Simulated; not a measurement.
# Rb2NaCrF6, PBE: a self-consistent calculation at fixed positions

Program: an electronic-structure code (development build), plane waves with its own PAW datasets. The cell is disordered. It was generated, and needn't be a real material.

## Input

Lengths are in Å, energies in eV and positions fractional. Keys for the starting density, mixing and convergence are left out.

```yaml
crystal:
  lattice:
    - [4.749857, -1.010402, 0.307216]
    - [0.347919, 5.94731, -0.223855]
    - [-0.490011, -0.534519, 5.764824]
  atoms:
    - { symbol: Rb, position: [0.389265, 0.714558, 0.834205] }
    - { symbol: Rb, position: [0.920245, 0.889673, 0.295627] }
    - { symbol: Na, position: [0.827031, 0.3705, 0.966957] }
    - { symbol: Cr, position: [0.747467, 0.400855, 0.451262] }
    - { symbol: F, position: [0.924584, 0.897824, 0.839733] }
    - { symbol: F, position: [0.126226, 0.111628, 0.717981] }
    - { symbol: F, position: [0.410137, 0.148464, 0.314592] }
    - { symbol: F, position: [0.382165, 0.033874, 0.55705] }
    - { symbol: F, position: [0.742758, 0.04871, 0.700826] }
    - { symbol: F, position: [0.182741, 0.393318, 0.494228] }
kpoints:
  mp_grid: { grid: [4, 3, 3], shift: [0.5, 0.5, 0.0] }
magnetization:
  spin_polarized: false
scf:
  occupations: { method: fermi_dirac }
  lower_state_search: "off"
hamiltonian:
  pseudopotentials: { kind: paw }
  xc: pbe
basis:
  ecutwfc: 420
```

## Result

- Free energy: -16233.9073 eV per cell, -1623.3907 eV per atom (its zero depends on the PAW datasets)
- Energy extrapolated to zero smearing: -16233.6495 eV per cell
- Valence electrons: 83
- k-points at the start of the run: 18
- Spin: not polarised

Electrons near each atom are the smooth valence density's integral over a sphere (radii in Å: Rb 1.40, Na 1.40, Cr 1.40, F 0.96). The spheres may overlap, only waves up to 11 Å⁻¹ are summed, and the values aren't ionic charges.

| Atom | Electrons |
|---|---|
| Rb 1 | 7.53 |
| Rb 2 | 7.53 |
| Na 3 | 8.30 |
| Cr 4 | 12.87 |
| F 5 | 6.74 |
| F 6 | 6.67 |
| F 7 | 6.68 |
| F 8 | 6.68 |
| F 9 | 6.69 |
| F 10 | 6.64 |

Long-wave Fourier components of the smooth valence density, as the integral over the cell of the density times exp(-iG·r), in electrons:

| h k l | d, Å | Re | Im |
|---|---|---|---|
| 0 1 0 | 5.838 | 10.2 | -14.8 |
| 0 0 1 | 5.757 | -17.4 | 11.6 |
| 1 0 0 | 4.808 | 6.55 | 8.66 |
| 0 1 -1 | 4.409 | 3.56 | 3.67 |
| 1 -1 0 | 4.028 | -2.74 | -8.00 |
| 0 1 1 | 3.846 | -4.35 | 22.2 |
| 1 0 -1 | 3.730 | 4.07 | 0.65 |
| 1 0 1 | 3.652 | 7.40 | 8.93 |
| 1 1 0 | 3.459 | 2.83 | -6.25 |
| 1 -1 1 | 3.424 | -13.2 | 8.87 |
| 1 -1 -1 | 3.189 | 14.3 | 5.02 |
| 1 1 -1 | 3.099 | 6.06 | -7.21 |
| 0 2 0 | 2.919 | 10.8 | 12.4 |
| 0 0 2 | 2.878 | 2.11 | 13.9 |

This state isn't known to be the ground state. Spin polarisation was switched off, and a magnetic state may lie much lower.
